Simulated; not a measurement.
# Sn4Ni4Tm4, a composed functional: a self-consistent calculation at fixed positions

Program: an electronic-structure code (development build), plane waves with its own PAW datasets. The cell is a known structure type with other elements put in, at an estimated volume. It was generated, and needn't be a real material.

## Input

Lengths are in Å, energies in eV and positions fractional. Keys for the starting density, mixing and convergence are left out.

```yaml
crystal:
  lattice:
    - [7.117548, 0.0, 0.0]
    - [0.0, 4.437121, 0.0]
    - [0.0, 0.0, 7.656228]
  atoms:
    - { symbol: Sn, position: [0.301, 0.25, 0.41] }
    - { symbol: Sn, position: [0.199, 0.75, 0.91] }
    - { symbol: Sn, position: [0.801, 0.25, 0.09] }
    - { symbol: Sn, position: [0.699, 0.75, 0.59] }
    - { symbol: Ni, position: [0.199, 0.25, 0.09] }
    - { symbol: Ni, position: [0.301, 0.75, 0.59] }
    - { symbol: Ni, position: [0.699, 0.25, 0.41] }
    - { symbol: Ni, position: [0.801, 0.75, 0.91] }
    - { symbol: Tm, position: [0.0, 0.25, 0.7] }
    - { symbol: Tm, position: [0.5, 0.75, 0.2] }
    - { symbol: Tm, position: [0.5, 0.25, 0.8] }
    - { symbol: Tm, position: [0.0, 0.75, 0.3] }
kpoints:
  mp_grid: { grid: [3, 4, 3], shift: [0.5, 0.5, 0.0] }
magnetization:
  spin_polarized: false
scf:
  occupations: { method: fermi_dirac }
  lower_state_search: "off"
hamiltonian:
  pseudopotentials: { kind: paw }
  xc: { exchange: { rpbe: 0.9, slater: 0.1 }, correlation: vwn5 }
basis:
  ecutwfc: 420
```

## Result

- Free energy: -99633.0364 eV per cell, -8302.7530 eV per atom (its zero depends on the PAW datasets)
- Energy extrapolated to zero smearing: -99632.2457 eV per cell
- Valence electrons: 220
- k-points at the start of the run: 8
- Spin: not polarised

Electrons near each atom are the smooth valence density's integral over a sphere (radii in Å: Sn 1.40, Ni 1.38, Tm 1.40). The spheres may overlap, only waves up to 11 Å⁻¹ are summed, and the values aren't ionic charges.

| Atom | Electrons |
|---|---|
| Sn 1 | 12.57 |
| Sn 2 | 12.57 |
| Sn 3 | 12.57 |
| Sn 4 | 12.57 |
| Ni 5 | 17.70 |
| Ni 6 | 17.70 |
| Ni 7 | 17.70 |
| Ni 8 | 17.70 |
| Tm 9 | 20.95 |
| Tm 10 | 20.95 |
| Tm 11 | 20.95 |
| Tm 12 | 20.95 |

Long-wave Fourier components of the smooth valence density, as its integral over the cell times exp(-iG·r), in electrons:

| h k l | d, Å | Re | Im |
|---|---|---|---|
| 1 0 1 | 5.213 | 5.09 | 0.00 |
| 1 0 -1 | 5.213 | 5.09 | 0.00 |
| 0 1 1 | 3.839 | 14.3 | 0.00 |
| 0 1 -1 | 3.839 | -14.3 | 0.00 |
| 0 0 2 | 3.828 | -15.3 | 0.00 |
| 2 0 0 | 3.559 | -8.43 | 0.00 |
| 1 1 1 | 3.379 | -17.3 | 0.00 |
| 1 1 -1 | 3.379 | -17.3 | 0.00 |
| 1 -1 1 | 3.379 | 17.3 | 0.00 |
| 1 -1 -1 | 3.379 | 17.3 | 0.00 |
| 1 0 2 | 3.371 | -18.6 | 0.00 |
| 1 0 -2 | 3.371 | 18.6 | 0.00 |
| 2 0 1 | 3.227 | -6.91 | 0.00 |
| 2 0 -1 | 3.227 | 6.91 | 0.00 |

This state isn't known to be the ground state.
